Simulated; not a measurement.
# Bi2CO5, PBE: a self-consistent calculation at fixed positions

Program: an electronic-structure code (development build), plane waves with its own PAW datasets. The cell is strained, with displaced atoms. It was generated, and needn't be a real material.

## Input

Lengths are in Å, energies in eV and positions fractional. Keys for the starting density, mixing and convergence are left out.

```yaml
crystal:
  lattice:
    - [-0.028379, 3.78702, 0.04489]
    - [3.800714, -0.028401, -0.029085]
    - [1.937621, 1.799833, -6.870156]
  atoms:
    - { symbol: Bi, position: [0.020157, 0.00839, 0.000518] }
    - { symbol: Bi, position: [0.695993, 0.683592, 0.625244] }
    - { symbol: C, position: [0.321089, 0.361619, 0.320063] }
    - { symbol: O, position: [0.604355, 0.105374, 0.788532] }
    - { symbol: O, position: [0.0649, 0.544779, 0.814366] }
    - { symbol: O, position: [0.558395, 0.282493, 0.398416] }
    - { symbol: O, position: [0.007979, 0.297079, 0.381475] }
    - { symbol: O, position: [0.468976, 0.448956, 0.083494] }
kpoints:
  mp_grid: { grid: [5, 5, 3], shift: [0.5, 0.5, 0.0] }
magnetization:
  spin_polarized: false
scf:
  occupations: { method: fermi_dirac }
  lower_state_search: "off"
hamiltonian:
  pseudopotentials: { kind: paw }
  xc: pbe
basis:
  ecutwfc: 420
```

## Result

- Free energy: -27873.2232 eV per cell, -3484.1529 eV per atom (its zero depends on the PAW datasets)
- Energy extrapolated to zero smearing: -27873.2128 eV per cell
- Valence electrons: 64
- k-points at the start of the run: 38
- Spin: not polarised

Electrons near each atom are the smooth valence density's integral over a sphere (radii in Å: Bi 1.40, C 1.06, O 0.95). The spheres may overlap, only waves up to 11 Å⁻¹ are summed, and the values aren't ionic charges.

| Atom | Electrons |
|---|---|
| Bi 1 | 12.63 |
| Bi 2 | 12.78 |
| C 3 | 6.27 |
| O 4 | 5.70 |
| O 5 | 5.72 |
| O 6 | 6.22 |
| O 7 | 6.24 |
| O 8 | 5.60 |

Long-wave Fourier components of the smooth valence density, as the integral over the cell of the density times exp(-iG·r), in electrons:

| h k l | d, Å | Re | Im |
|---|---|---|---|
| 0 0 1 | 6.876 | 2.16 | 6.63 |
| 0 1 1 | 3.677 | -3.46 | 2.29 |
| 1 0 0 | 3.672 | 1.13 | 7.10 |
| 0 1 0 | 3.649 | -4.12 | -6.70 |
| 1 0 1 | 3.629 | -0.34 | -7.65 |
| 0 0 2 | 3.438 | 4.05 | 3.73 |
| 1 0 -1 | 2.953 | 14.4 | -8.10 |
| 0 1 2 | 2.947 | 21.7 | 1.99 |
| 0 1 -1 | 2.904 | 18.4 | -1.34 |
| 1 0 2 | 2.886 | 11.8 | 6.26 |
| 1 -1 0 | 2.702 | 9.84 | -0.71 |
| 1 1 1 | 2.663 | 10.4 | -3.73 |
| 1 -1 -1 | 2.538 | 2.89 | 5.18 |
| 1 -1 1 | 2.492 | 3.38 | -5.59 |

This state isn't known to be the ground state.
